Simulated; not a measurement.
# MoTiHSi, r2SCAN: a self-consistent calculation at fixed positions

Program: an electronic-structure code (development build), plane waves with its own PAW datasets. The cell is a known structure type with other elements put in, at an estimated volume. It was generated, and needn't be a real material.

## Input

Lengths are in Å, energies in eV and positions fractional. Keys for the starting density, mixing and convergence are left out.

```yaml
crystal:
  lattice:
    - [1.89188619, 3.27684221, 0.0]
    - [-1.89188619, 3.27684221, 0.0]
    - [0.0, 0.0, 4.51954837]
  atoms:
    - { symbol: Mo, position: [0.0, 0.0, 0.0] }
    - { symbol: Ti, position: [0.6667, 0.6666, 0.5494] }
    - { symbol: H, position: [0.6667, 0.6666, 0.9031] }
    - { symbol: Si, position: [0.3333, 0.3334, 0.4444] }
kpoints:
  mp_grid: { grid: [6, 6, 4], shift: [0.0, 0.0, 0.0] }
magnetization:
  spin_polarized: false
scf:
  occupations: { method: fermi_dirac, width: 0.0102 }
  lower_state_search: "off"
hamiltonian:
  pseudopotentials: { kind: paw }
  xc: r2scan
basis:
  ecutwfc: 500
```

## Result

- Free energy: -8123.3248 eV per cell, -2030.8312 eV per atom (its zero depends on the PAW datasets)
- Energy extrapolated to zero smearing: -8123.3238 eV per cell
- Valence electrons: 31
- k-points at the start of the run: 47
- Spin: not polarised

Electrons near each atom are the smooth valence density's integral over a sphere (radii in Å: Mo 1.40, Ti 1.40, H 0.66, Si 1.40). The spheres may overlap, only waves up to 11 Å⁻¹ are summed, and the values aren't ionic charges.

| Atom | Electrons |
|---|---|
| Mo 1 | 12.21 |
| Ti 2 | 11.59 |
| H 3 | 0.72 |
| Si 4 | 3.84 |

Long-wave Fourier components of the smooth valence density, as its integral over the cell times exp(-iG·r), in electrons:

| h k l | d, Å | Re | Im |
|---|---|---|---|
| 0 0 1 | 4.519 | -0.03 | 2.58 |
| 0 1 0 | 3.277 | 3.37 | 6.20 |
| 1 0 0 | 3.277 | 3.38 | 6.20 |
| 1 1 0 | 3.277 | 3.38 | -6.20 |
| 0 1 1 | 2.653 | 7.57 | -5.48 |
| 0 1 -1 | 2.653 | 12.1 | -3.33 |
| 1 0 1 | 2.653 | 7.56 | -5.48 |
| 1 0 -1 | 2.653 | 12.1 | -3.34 |
| 1 1 1 | 2.653 | 12.1 | 3.34 |
| 1 1 -1 | 2.653 | 7.56 | 5.48 |
| 0 0 2 | 2.260 | 10.2 | -2.53 |
| 1 -1 0 | 1.892 | 8.70 | 0.00 |
| 1 2 0 | 1.892 | 8.70 | 0.00 |
| 2 1 0 | 1.892 | 8.70 | 0.00 |

This state isn't known to be the ground state.
